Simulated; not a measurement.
# HK2, a composed functional: a self-consistent calculation at fixed positions

Program: an electronic-structure code (development build), plane waves with its own PAW datasets. The cell is a known structure type with other elements put in, at an estimated volume. It was generated, and needn't be a real material.

## Input

Lengths are in Å, energies in eV and positions fractional. Keys for the starting density, mixing and convergence are left out.

```yaml
crystal:
  lattice:
    - [0.0, 3.750448, 3.750448]
    - [3.750448, 0.0, 3.750448]
    - [3.750448, 3.750448, 0.0]
  atoms:
    - { symbol: H, position: [0.0, 0.0, 0.0] }
    - { symbol: K, position: [0.25, 0.25, 0.25] }
    - { symbol: K, position: [0.75, 0.75, 0.75] }
kpoints:
  mp_grid: { grid: [4, 4, 4], shift: [0.0, 0.0, 0.0] }
magnetization:
  spin_polarized: false
scf:
  occupations: { method: fermi_dirac, width: 0.0953 }
  lower_state_search: "off"
hamiltonian:
  pseudopotentials: { kind: paw }
  xc: { exchange: r2scan, correlation: pbesol }
basis:
  ecutwfc: 500
```

## Result

- Free energy: -3107.3876 eV per cell, -1035.7959 eV per atom (its zero depends on the PAW datasets)
- Energy extrapolated to zero smearing: -3107.3367 eV per cell
- Valence electrons: 19
- k-points at the start of the run: 8
- Spin: not polarised

Electrons near each atom are the smooth valence density's integral over a sphere (radii in Å: H 0.66, K 1.40). The spheres may overlap, only waves up to 11 Å⁻¹ are summed, and the values aren't ionic charges.

| Atom | Electrons |
|---|---|
| H 1 | 0.56 |
| K 2 | 7.82 |
| K 3 | 7.82 |

Long-wave Fourier components of the smooth valence density, as its integral over the cell times exp(-iG·r), in electrons:

| h k l | d, Å | Re | Im |
|---|---|---|---|
| 0 0 1 | 4.331 | 0.96 | 0.00 |
| 0 1 0 | 4.331 | 0.96 | 0.00 |
| 1 0 0 | 4.331 | 0.96 | 0.00 |
| 1 1 1 | 4.331 | 0.96 | 0.00 |
| 0 1 1 | 3.750 | -10.8 | 0.00 |
| 1 0 1 | 3.750 | -10.8 | 0.00 |
| 1 1 0 | 3.750 | -10.8 | 0.00 |
| 0 1 -1 | 2.652 | 9.67 | 0.00 |
| 1 0 -1 | 2.652 | 9.67 | 0.00 |
| 1 1 2 | 2.652 | 9.67 | 0.00 |
| 1 2 1 | 2.652 | 9.67 | 0.00 |
| 1 -1 0 | 2.652 | 9.67 | 0.00 |
| 2 1 1 | 2.652 | 9.67 | 0.00 |
| 0 1 2 | 2.262 | 0.49 | 0.00 |

This state isn't known to be the ground state.
